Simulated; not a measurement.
# Sn4Ce2Li2, PBE: a self-consistent calculation at fixed positions

Program: an electronic-structure code (development build), plane waves with its own PAW datasets. The cell is strained, with displaced atoms. It was generated, and needn't be a real material.

## Input

Lengths are in Å, energies in eV and positions fractional. Keys for the starting density, mixing and convergence are left out.

```yaml
crystal:
  lattice:
    - [4.417235, 0.04175, 0.047427]
    - [2.123764, -9.013579, 0.116949]
    - [-0.04827, 0.04669, -4.52643]
  atoms:
    - { symbol: Sn, position: [0.450744, 0.084765, 0.750838] }
    - { symbol: Sn, position: [0.513498, 0.91383, 0.227424] }
    - { symbol: Ce, position: [0.105309, 0.805945, 0.74121] }
    - { symbol: Ce, position: [0.908369, 0.214879, 0.24351] }
    - { symbol: Sn, position: [0.746924, 0.503534, 0.747054] }
    - { symbol: Sn, position: [0.233993, 0.492105, 0.256167] }
    - { symbol: Li, position: [0.297506, 0.364443, 0.723211] }
    - { symbol: Li, position: [0.673732, 0.634174, 0.233971] }
kpoints:
  mp_grid: { grid: [4, 2, 4], shift: [0.5, 0.5, 0.5] }
magnetization:
  spin_polarized: false
scf:
  occupations: { method: fermi_dirac }
  lower_state_search: "off"
hamiltonian:
  pseudopotentials: { kind: paw }
  xc: pbe
basis:
  ecutwfc: 420
```

## Result

- Free energy: -37660.9189 eV per cell, -4707.6149 eV per atom (its zero depends on the PAW datasets)
- Energy extrapolated to zero smearing: -37660.6553 eV per cell
- Valence electrons: 86
- k-points at the start of the run: 16
- Spin: not polarised

Electrons near each atom are the smooth valence density's integral over a sphere (radii in Å: Sn 1.40, Ce 1.40, Li 1.40). The spheres may overlap, only waves up to 11 Å⁻¹ are summed, and the values aren't ionic charges.

| Atom | Electrons |
|---|---|
| Sn 1 | 12.46 |
| Sn 2 | 12.46 |
| Ce 3 | 9.31 |
| Ce 4 | 9.31 |
| Sn 5 | 12.40 |
| Sn 6 | 12.41 |
| Li 7 | 3.33 |
| Li 8 | 3.27 |

Long-wave Fourier components of the smooth valence density, as the integral over the cell of the density times exp(-iG·r), in electrons:

| h k l | d, Å | Re | Im |
|---|---|---|---|
| 0 1 0 | 9.032 | -1.37 | -0.67 |
| 0 0 1 | 4.525 | 0.71 | 0.09 |
| 0 2 0 | 4.516 | 18.4 | 2.35 |
| 1 0 0 | 4.309 | -9.48 | -2.94 |
| 1 1 0 | 4.271 | -11.9 | -3.85 |
| 0 1 -1 | 4.080 | 1.99 | -0.46 |
| 0 1 1 | 4.012 | 1.91 | 1.58 |
| 1 -1 0 | 3.594 | -13.8 | -1.25 |
| 1 2 0 | 3.529 | -9.87 | -0.10 |
| 0 2 -1 | 3.230 | -7.03 | -0.69 |
| 0 2 1 | 3.163 | 7.27 | 1.11 |
| 1 1 -1 | 3.147 | -2.99 | -2.29 |
| 1 0 -1 | 3.146 | 3.19 | 1.70 |
| 1 0 1 | 3.095 | -5.84 | 0.35 |

This state isn't known to be the ground state. Spin polarisation was switched off, and a magnetic state may lie much lower.
